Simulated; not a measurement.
# Ru3LuB2Yb5S5, PBE: a self-consistent calculation at fixed positions

Program: an electronic-structure code (development build), plane waves with its own PAW datasets. The cell is a stack of two films. It was generated, and needn't be a real material.

## Input

Lengths are in Å, energies in eV and positions fractional. Keys for the starting density, mixing and convergence are left out.

```yaml
crystal:
  lattice:
    - [4.761178, -0.027641, 0.001813]
    - [-0.020513, 3.548907, 0.009456]
    - [0.007358, 0.051722, 19.281606]
  atoms:
    - { symbol: Ru, position: [0.785341, 0.71076, 0.163237] }
    - { symbol: Ru, position: [0.269339, 0.754698, 0.164218] }
    - { symbol: Ru, position: [0.53591, 0.745575, 0.044955] }
    - { symbol: Lu, position: [0.011504, 0.22444, 0.045515] }
    - { symbol: B, position: [0.52341, 0.235926, 0.123638] }
    - { symbol: B, position: [0.033481, 0.244211, 0.203889] }
    - { symbol: Yb, position: [0.41048, 0.359418, 0.347896] }
    - { symbol: Yb, position: [0.928432, 0.901267, 0.491653] }
    - { symbol: Yb, position: [0.428288, 0.40678, 0.630158] }
    - { symbol: Yb, position: [0.931621, 0.897445, 0.771573] }
    - { symbol: Yb, position: [0.437619, 0.366325, 0.911081] }
    - { symbol: S, position: [0.932929, 0.862281, 0.354608] }
    - { symbol: S, position: [0.424151, 0.372992, 0.491453] }
    - { symbol: S, position: [0.917058, 0.889869, 0.624953] }
    - { symbol: S, position: [0.443193, 0.3927, 0.773693] }
    - { symbol: S, position: [0.942833, 0.888714, 0.903383] }
kpoints:
  mp_grid: { grid: [4, 5, 1], shift: [0.0, 0.5, 0.5] }
magnetization:
  spin_polarized: false
scf:
  occupations: { method: fermi_dirac }
  lower_state_search: "off"
hamiltonian:
  pseudopotentials: { kind: paw }
  xc: pbe
basis:
  ecutwfc: 420
```

## Result

- Free energy: -106181.2384 eV per cell, -6636.3274 eV per atom (its zero depends on the PAW datasets)
- Energy extrapolated to zero smearing: -106180.9505 eV per cell
- Valence electrons: 229
- k-points at the start of the run: 11
- Spin: not polarised

Electrons near each atom are the smooth valence density's integral over a sphere (radii in Å: Ru 1.40, Lu 1.40, B 1.15, Yb 1.40, S 1.32). The spheres may overlap, only waves up to 11 Å⁻¹ are summed, and the values aren't ionic charges.

| Atom | Electrons |
|---|---|
| Ru 1 | 15.57 |
| Ru 2 | 15.58 |
| Ru 3 | 15.25 |
| Lu 4 | 22.93 |
| B 5 | 2.85 |
| B 6 | 2.64 |
| Yb 7 | 21.95 |
| Yb 8 | 22.10 |
| Yb 9 | 22.05 |
| Yb 10 | 22.08 |
| Yb 11 | 22.08 |
| S 12 | 5.34 |
| S 13 | 5.41 |
| S 14 | 5.42 |
| S 15 | 5.41 |
| S 16 | 5.38 |

Long-wave Fourier components of the smooth valence density, as its integral over the cell times exp(-iG·r), in electrons:

| h k l | d, Å | Re | Im |
|---|---|---|---|
| 0 0 1 | 19.281 | 19.9 | -2.21 |
| 0 0 2 | 9.641 | 18.8 | -17.1 |
| 0 0 3 | 6.427 | -2.70 | -22.3 |
| 0 0 4 | 4.820 | -16.4 | -8.88 |
| 1 0 0 | 4.761 | -3.77 | -7.00 |
| 1 0 1 | 4.623 | -5.75 | 1.63 |
| 1 0 -1 | 4.621 | 5.66 | -2.05 |
| 1 0 2 | 4.270 | 9.33 | -7.51 |
| 1 0 -2 | 4.267 | -1.20 | 12.6 |
| 0 0 5 | 3.856 | -0.90 | 13.9 |
| 1 0 3 | 3.827 | -20.2 | -57.7 |
| 1 0 -3 | 3.824 | -52.1 | 17.1 |
| 0 1 0 | 3.549 | -6.39 | -2.65 |
| 0 1 1 | 3.493 | 4.01 | 3.23 |

This state isn't known to be the ground state.
